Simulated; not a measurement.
# Nb6Al2, a composed functional: a self-consistent calculation at fixed positions

Program: an electronic-structure code (development build), plane waves with its own PAW datasets. The cell is disordered. It was generated, and needn't be a real material.

## Input

Lengths are in Å, energies in eV and positions fractional. Keys for the starting density, mixing and convergence are left out.

```yaml
crystal:
  lattice:
    - [5.380603, 0.679238, -0.320084]
    - [0.493355, 5.843926, 0.061401]
    - [0.171354, -0.287993, 4.202899]
  atoms:
    - { symbol: Nb, position: [0.915112, 0.394861, 0.143778] }
    - { symbol: Nb, position: [0.413113, 0.544856, 0.153563] }
    - { symbol: Nb, position: [0.967217, 0.837059, 0.084388] }
    - { symbol: Nb, position: [0.579146, 0.143891, 0.819065] }
    - { symbol: Nb, position: [0.647036, 0.684679, 0.670939] }
    - { symbol: Nb, position: [0.050606, 0.110892, 0.626103] }
    - { symbol: Al, position: [0.426548, 0.017952, 0.303744] }
    - { symbol: Al, position: [0.226145, 0.461289, 0.640766] }
kpoints:
  mp_grid: { grid: [4, 3, 4], shift: [0.0, 0.0, 0.0] }
magnetization:
  spin_polarized: false
scf:
  occupations: { method: fermi_dirac }
  lower_state_search: "off"
hamiltonian:
  pseudopotentials: { kind: paw }
  xc: { exchange: { pbe: 0.28, b88: 0.72 }, correlation: pbesol }
basis:
  ecutwfc: 420
```

## Result

- Free energy: -28500.5931 eV per cell, -3562.5741 eV per atom (its zero depends on the PAW datasets)
- Energy extrapolated to zero smearing: -28500.4798 eV per cell
- Valence electrons: 84
- k-points at the start of the run: 26
- Spin: not polarised

Electrons near each atom are the smooth valence density's integral over a sphere (radii in Å: Nb 1.40, Al 1.40). The spheres may overlap, only waves up to 11 Å⁻¹ are summed, and the values aren't ionic charges.

| Atom | Electrons |
|---|---|
| Nb 1 | 11.73 |
| Nb 2 | 11.96 |
| Nb 3 | 11.67 |
| Nb 4 | 11.95 |
| Nb 5 | 11.66 |
| Nb 6 | 11.85 |
| Al 7 | 2.75 |
| Al 8 | 2.94 |

Long-wave Fourier components of the smooth valence density, as its integral over the cell times exp(-iG·r), in electrons:

| h k l | d, Å | Re | Im |
|---|---|---|---|
| 0 1 0 | 5.731 | -2.60 | -0.67 |
| 1 0 0 | 5.314 | 3.29 | 9.35 |
| 1 1 0 | 4.372 | 5.60 | -3.46 |
| 0 0 1 | 4.210 | 10.6 | 3.39 |
| 1 -1 0 | 3.549 | 10.2 | 3.30 |
| 0 1 -1 | 3.476 | -9.63 | -11.9 |
| 1 0 -1 | 3.326 | 7.36 | 10.3 |
| 0 1 1 | 3.315 | -0.70 | 14.9 |
| 1 0 1 | 3.274 | -4.83 | -5.24 |
| 1 1 -1 | 3.113 | 0.90 | 18.6 |
| 1 1 1 | 2.958 | 5.39 | 6.39 |
| 0 2 0 | 2.865 | 0.28 | -8.83 |
| 1 2 0 | 2.772 | -2.66 | 8.36 |
| 1 -1 1 | 2.740 | -6.03 | -0.50 |

This state isn't known to be the ground state.
